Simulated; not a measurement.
# ErGe2, PBE: a self-consistent calculation at fixed positions

Program: an electronic-structure code (development build), plane waves with its own PAW datasets. The cell is a crystal's, with a point defect. It was generated, and needn't be a real material.

## Input

Lengths are in Å, energies in eV and positions fractional. Keys for the starting density, mixing and convergence are left out.

```yaml
crystal:
  lattice:
    - [4.270559, -0.1521, 0.089075]
    - [2.323135, -5.418169, 0.072956]
    - [-0.080359, 0.020758, -4.021986]
  atoms:
    - { symbol: Er, position: [0.142412, 0.701047, 0.730814] }
    - { symbol: Ge, position: [0.424804, 0.106777, 0.807027] }
    - { symbol: Ge, position: [0.541422, 0.904513, 0.267855] }
kpoints:
  mp_grid: { grid: [5, 4, 5], shift: [0.0, 0.5, 0.5] }
magnetization:
  spin_polarized: false
scf:
  occupations: { method: fermi_dirac }
  lower_state_search: "off"
hamiltonian:
  pseudopotentials: { kind: paw }
  xc: pbe
basis:
  ecutwfc: 420
```

## Result

- Free energy: -20675.7722 eV per cell, -6891.9241 eV per atom (its zero depends on the PAW datasets)
- Energy extrapolated to zero smearing: -20675.4760 eV per cell
- Valence electrons: 50
- k-points at the start of the run: 50
- Spin: not polarised

Electrons near each atom are the smooth valence density's integral over a sphere (radii in Å: Er 1.40, Ge 1.40). The spheres may overlap, only waves up to 11 Å⁻¹ are summed, and the values aren't ionic charges.

| Atom | Electrons |
|---|---|
| Er 1 | 19.97 |
| Ge 2 | 13.17 |
| Ge 3 | 13.22 |

Long-wave Fourier components of the smooth valence density, as its integral over the cell times exp(-iG·r), in electrons:

| h k l | d, Å | Re | Im |
|---|---|---|---|
| 0 1 0 | 5.332 | 14.0 | 17.1 |
| 1 1 0 | 4.056 | -12.1 | 12.6 |
| 0 0 1 | 4.019 | 0.63 | 16.1 |
| 1 0 0 | 3.863 | -9.86 | -15.1 |
| 0 1 -1 | 3.222 | 5.19 | 0.80 |
| 0 1 1 | 3.197 | -0.40 | -9.97 |
| 1 1 -1 | 2.916 | 13.6 | -8.42 |
| 1 0 -1 | 2.833 | -20.3 | -10.3 |
| 1 2 0 | 2.829 | -24.9 | 3.47 |
| 1 1 1 | 2.797 | -19.5 | 7.39 |
| 1 0 1 | 2.740 | 14.1 | 9.16 |
| 0 2 0 | 2.666 | -5.89 | -7.95 |
| 1 -1 0 | 2.639 | -22.0 | -6.13 |
| 1 2 -1 | 2.351 | 15.9 | 14.3 |

This state isn't known to be the ground state.
